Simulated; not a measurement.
# O4Cs4Ti4, PBE +U: a self-consistent calculation at fixed positions

Program: an electronic-structure code (development build), plane waves with its own PAW datasets. The cell is a known structure type with other elements put in, at an estimated volume. It was generated, and needn't be a real material.

## Input

Lengths are in Å, energies in eV and positions fractional. Keys for the starting density, mixing and convergence are left out.

```yaml
crystal:
  lattice:
    - [0.0, 0.0, 5.56466894]
    - [5.28464753, -5.28464753, 2.78233447]
    - [5.28464753, 5.28464753, -2.78233447]
  atoms:
    - { symbol: O, position: [0.75, 0.18, 0.18] }
    - { symbol: O, position: [0.07, 0.18, 0.82] }
    - { symbol: O, position: [0.75, 0.82, 0.82] }
    - { symbol: O, position: [0.43, 0.82, 0.18] }
    - { symbol: Cs, position: [0.25, 0.18, 0.18] }
    - { symbol: Cs, position: [0.57, 0.18, 0.82] }
    - { symbol: Cs, position: [0.25, 0.82, 0.82] }
    - { symbol: Cs, position: [0.93, 0.82, 0.18] }
    - { symbol: Ti, position: [0.897, 0.203, 0.497], spin: 1.0 }
    - { symbol: Ti, position: [0.9, 0.497, 0.797], spin: 1.0 }
    - { symbol: Ti, position: [0.603, 0.797, 0.503], spin: -1.0 }
    - { symbol: Ti, position: [0.6, 0.503, 0.203], spin: -1.0 }
kpoints:
  mp_grid: { grid: [4, 3, 3], shift: [0.5, 0.0, 0.0] }
magnetization:
  spin_polarized: true
scf:
  occupations: { method: fermi_dirac, width: 0.0514 }
hamiltonian:
  pseudopotentials: { kind: paw }
  xc: pbe
  hubbard:
    projectors: all-electron-ortho-atomic
    sites: [{ species: Ti, l: d, u_eff: 1.42 }]
basis:
  ecutwfc: 420
```

## Result

- Free energy: -34942.3789 eV per cell, -2911.8649 eV per atom (its zero depends on the PAW datasets)
- Energy extrapolated to zero smearing: -34942.3765 eV per cell
- Valence electrons: 108
- k-points at the start of the run: 18
- Spin: collinear
- Total spin moment of the cell: about 0.0 μB

Electrons near each atom are the smooth valence density's integral over a sphere (radii in Å: O 0.95, Cs 1.40, Ti 1.40). The spheres may overlap, only waves up to 11 Å⁻¹ are summed, and the values aren't ionic charges. The spin moments are the program's own, from other spheres that don't overlap.

| Atom | Electrons | Spin moment, μB |
|---|---|---|
| O 1 | 5.56 | 0.01 |
| O 2 | 5.56 | -0.08 |
| O 3 | 5.56 | -0.01 |
| O 4 | 5.56 | 0.08 |
| Cs 5 | 6.77 | 0.00 |
| Cs 6 | 6.77 | 0.02 |
| Cs 7 | 6.77 | 0.00 |
| Cs 8 | 6.77 | -0.02 |
| Ti 9 | 10.53 | 1.56 |
| Ti 10 | 10.52 | 1.49 |
| Ti 11 | 10.53 | -1.56 |
| Ti 12 | 10.52 | -1.49 |

Long-wave Fourier components of the smooth valence density, as its integral over the cell times exp(-iG·r), in electrons:

| h k l | d, Å | Re | Im |
|---|---|---|---|
| 0 0 1 | 7.474 | 7.19 | 0.00 |
| 0 1 0 | 7.474 | 7.21 | 0.00 |
| 0 1 1 | 5.285 | -2.79 | 0.00 |
| 0 1 -1 | 5.285 | -2.78 | 0.00 |
| 1 0 0 | 4.924 | 0.00 | 22.7 |
| 1 0 -1 | 4.924 | 0.00 | -22.7 |
| 1 1 0 | 4.924 | 0.00 | -22.7 |
| 1 1 -1 | 4.924 | 0.00 | 22.7 |
| 0 0 2 | 3.737 | -21.3 | 0.00 |
| 0 2 0 | 3.737 | -21.3 | 0.00 |
| 1 0 1 | 3.603 | 0.00 | 7.25 |
| 1 0 -2 | 3.603 | 0.00 | -7.81 |
| 1 1 1 | 3.603 | 0.00 | -7.81 |
| 1 1 -2 | 3.603 | 0.00 | 7.25 |

This state isn't known to be the ground state.
